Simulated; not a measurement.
# La2Fe2As2O2, r2SCAN +U: a self-consistent calculation at fixed positions

Program: an electronic-structure code (development build), plane waves with its own PAW datasets. The cell matches entry 4107570 of the Crystallography Open Database, at 0.984 times its volume per atom.

## Input

Lengths are in Å, energies in eV and positions fractional. Keys for the starting density, mixing and convergence are left out.

```yaml
crystal:
  lattice:
    - [4.01366416, 0.0, 0.0]
    - [0.0, 4.01366416, 0.0]
    - [0.0, 0.0, 8.69396979]
  atoms:
    - { symbol: La, position: [0.25, 0.25, 0.14154] }
    - { symbol: La, position: [0.75, 0.75, 0.85846] }
    - { symbol: Fe, position: [0.75, 0.25, 0.5], spin: 4.0 }
    - { symbol: Fe, position: [0.25, 0.75, 0.5], spin: -4.0 }
    - { symbol: As, position: [0.25, 0.25, 0.6512] }
    - { symbol: As, position: [0.75, 0.75, 0.3488] }
    - { symbol: O, position: [0.75, 0.25, 0.0] }
    - { symbol: O, position: [0.25, 0.75, 0.0] }
kpoints:
  mp_grid: { grid: [5, 5, 2], shift: [0.5, 0.5, 0.5] }
magnetization:
  spin_polarized: true
scf:
  occupations: { method: fermi_dirac }
hamiltonian:
  pseudopotentials: { kind: paw }
  xc: r2scan
  hubbard:
    projectors: all-electron-ortho-atomic
    sites: [{ species: Fe, l: d, u: 6.56, j: 0.93 }]
basis:
  ecutwfc: 500
```

## Result

- Free energy: -32373.5095 eV per cell, -4046.6887 eV per atom (its zero depends on the PAW datasets)
- Energy extrapolated to zero smearing: -32373.4719 eV per cell
- Valence electrons: 96
- k-points at the start of the run: 25 (the crystal's symmetry wasn't imposed)
- Spin: collinear
- Total spin moment of the cell: about 0.0 μB

Electrons near each atom are the smooth valence density's integral over a sphere (radii in Å: La 1.40, Fe 1.40, As 1.40, O 0.95). The spheres may overlap, only waves up to 11 Å⁻¹ are summed, and the values aren't ionic charges. The spin moments are the program's own, from other spheres that don't overlap.

| Atom | Electrons | Spin moment, μB |
|---|---|---|
| La 1 | 8.29 | 0.00 |
| La 2 | 8.29 | 0.00 |
| Fe 3 | 15.73 | 2.81 |
| Fe 4 | 15.73 | -2.81 |
| As 5 | 14.44 | -0.03 |
| As 6 | 14.44 | 0.03 |
| O 7 | 5.77 | 0.00 |
| O 8 | 5.77 | 0.00 |

Long-wave Fourier components of the smooth valence density, as its integral over the cell times exp(-iG·r), in electrons:

| h k l | d, Å | Re | Im |
|---|---|---|---|
| 0 0 1 | 8.694 | -23.3 | 0.00 |
| 0 0 2 | 4.347 | 27.0 | 0.00 |
| 0 1 1 | 3.644 | 10.3 | 0.00 |
| 0 1 -1 | 3.644 | -10.3 | 0.00 |
| 1 0 1 | 3.644 | 10.1 | 0.00 |
| 1 0 -1 | 3.644 | -10.1 | 0.00 |
| 0 1 2 | 2.949 | -26.7 | 0.00 |
| 0 1 -2 | 2.949 | 26.7 | 0.00 |
| 1 0 2 | 2.949 | -26.5 | 0.00 |
| 1 0 -2 | 2.949 | 26.5 | 0.00 |
| 0 0 3 | 2.898 | -1.28 | 0.00 |
| 1 1 0 | 2.838 | 4.23 | 0.00 |
| 1 -1 0 | 2.838 | -4.23 | 0.00 |
| 1 1 1 | 2.698 | -6.24 | 0.00 |

This state isn't known to be the ground state.
